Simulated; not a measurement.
# K2Ga2, ωPBEh: a self-consistent calculation at fixed positions

Program: an electronic-structure code (development build), plane waves with its own PAW datasets. The cell is a known structure type with other elements put in, at an estimated volume. It was generated, and needn't be a real material.

## Input

Lengths are in Å, energies in eV and positions fractional. Keys for the starting density, mixing and convergence are left out.

```yaml
crystal:
  lattice:
    - [4.69236, 0.0, 0.0]
    - [2.34618, -5.795457, 0.0]
    - [0.0, 0.0, -4.233203]
  atoms:
    - { symbol: K, position: [0.1401, 0.7198, 0.75] }
    - { symbol: K, position: [0.8599, 0.2802, 0.25] }
    - { symbol: Ga, position: [0.4326, 0.1348, 0.75] }
    - { symbol: Ga, position: [0.5674, 0.8652, 0.25] }
kpoints:
  mp_grid: { grid: [3, 2, 3], shift: [0, 0, 0] }
magnetization:
  spin_polarized: false
scf:
  occupations: { method: gaussian, width: 0.0107 }
hamiltonian:
  pseudopotentials: { kind: paw }
  xc: wpbeh
basis:
  ecutwfc: 420
```

## Result

The hybrid ran on the mesh above. Its free energy and density were then corrected to a 4×3×4 mesh, by adding the change that a PBE run showed between the two meshes.

- Free energy: -10645.0607 eV per cell, -2661.2652 eV per atom (its zero depends on the PAW datasets)
- Valence electrons: 44
- k-points at the start of the run: 8
- Spin: not polarised

Electrons near each atom are the smooth valence density's integral over a sphere (radii in Å: K 1.40, Ga 1.40). The spheres may overlap, only waves up to 11 Å⁻¹ are summed, and the values aren't ionic charges.

| Atom | Electrons |
|---|---|
| K 1 | 7.89 |
| K 2 | 7.89 |
| Ga 3 | 11.91 |
| Ga 4 | 11.91 |

Long-wave Fourier components of the smooth valence density, as its integral over the cell times exp(-iG·r), in electrons:

| h k l | d, Å | Re | Im |
|---|---|---|---|
| 0 1 0 | 5.795 | 12.7 | 0.00 |
| 1 0 0 | 4.349 | -11.3 | 0.00 |
| 1 1 0 | 4.349 | -11.3 | 0.00 |
| 0 1 1 | 3.418 | 3.49 | 0.00 |
| 0 1 -1 | 3.418 | -3.49 | 0.00 |
| 1 0 1 | 3.034 | 15.4 | 0.00 |
| 1 0 -1 | 3.034 | -15.4 | 0.00 |
| 1 1 1 | 3.034 | -15.4 | 0.00 |
| 1 1 -1 | 3.034 | 15.4 | 0.00 |
| 1 2 0 | 2.983 | -14.1 | 0.00 |
| 1 -1 0 | 2.983 | -14.1 | 0.00 |
| 0 2 0 | 2.898 | -11.4 | 0.00 |
| 1 2 1 | 2.438 | -19.0 | 0.00 |
| 1 2 -1 | 2.438 | 19.0 | 0.00 |

This state isn't known to be the ground state.
